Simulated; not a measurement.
# Si2Cu2Lu2, PBE: a self-consistent calculation at fixed positions

Program: an electronic-structure code (development build), plane waves with its own PAW datasets. The cell is disordered. It was generated, and needn't be a real material.

## Input

Lengths are in Å, energies in eV and positions fractional. Keys for the starting density, mixing and convergence are left out.

```yaml
crystal:
  lattice:
    - [4.602412, 0.852406, -0.040152]
    - [-0.009011, 4.949287, 0.828851]
    - [-0.178667, 1.139139, 5.063838]
  atoms:
    - { symbol: Si, position: [0.086263, 0.64806, 0.808093] }
    - { symbol: Si, position: [0.306669, 0.921658, 0.465854] }
    - { symbol: Cu, position: [0.776577, 0.029791, 0.43993] }
    - { symbol: Cu, position: [0.599523, 0.587915, 0.882886] }
    - { symbol: Lu, position: [0.04158, 0.106761, 0.939197] }
    - { symbol: Lu, position: [0.272806, 0.46857, 0.352882] }
kpoints:
  mp_grid: { grid: [4, 4, 4], shift: [0.5, 0.0, 0.0] }
magnetization:
  spin_polarized: false
scf:
  occupations: { method: fermi_dirac }
  lower_state_search: "off"
hamiltonian:
  pseudopotentials: { kind: paw }
  xc: pbe
basis:
  ecutwfc: 420
```

## Result

- Free energy: -43986.0960 eV per cell, -7331.0160 eV per atom (its zero depends on the PAW datasets)
- Energy extrapolated to zero smearing: -43986.0410 eV per cell
- Valence electrons: 96
- k-points at the start of the run: 32
- Spin: not polarised

Electrons near each atom are the smooth valence density's integral over a sphere (radii in Å: Si 1.40, Cu 1.40, Lu 1.40). The spheres may overlap, only waves up to 11 Å⁻¹ are summed, and the values aren't ionic charges.

| Atom | Electrons |
|---|---|
| Si 1 | 4.02 |
| Si 2 | 3.96 |
| Cu 3 | 18.70 |
| Cu 4 | 18.65 |
| Lu 5 | 23.09 |
| Lu 6 | 23.10 |

Long-wave Fourier components of the smooth valence density, as the integral over the cell of the density times exp(-iG·r), in electrons:

| h k l | d, Å | Re | Im |
|---|---|---|---|
| 0 0 1 | 4.796 | 2.12 | -2.08 |
| 1 0 0 | 4.594 | 7.53 | -3.13 |
| 0 1 0 | 4.561 | -1.27 | -8.29 |
| 0 1 1 | 4.209 | -7.97 | 4.33 |
| 1 1 0 | 3.600 | 21.7 | 3.91 |
| 1 0 -1 | 3.450 | 20.4 | -0.57 |
| 1 1 1 | 3.289 | 42.6 | -39.4 |
| 1 0 1 | 3.199 | -5.37 | 0.70 |
| 1 -1 0 | 2.965 | 33.6 | 35.1 |
| 1 -1 -1 | 2.946 | 5.92 | -27.3 |
| 0 1 -1 | 2.810 | 4.21 | -3.58 |
| 1 1 -1 | 2.591 | -20.8 | -46.9 |
| 0 1 2 | 2.567 | 26.0 | -15.9 |
| 0 2 1 | 2.458 | 4.16 | -32.1 |

This state isn't known to be the ground state.
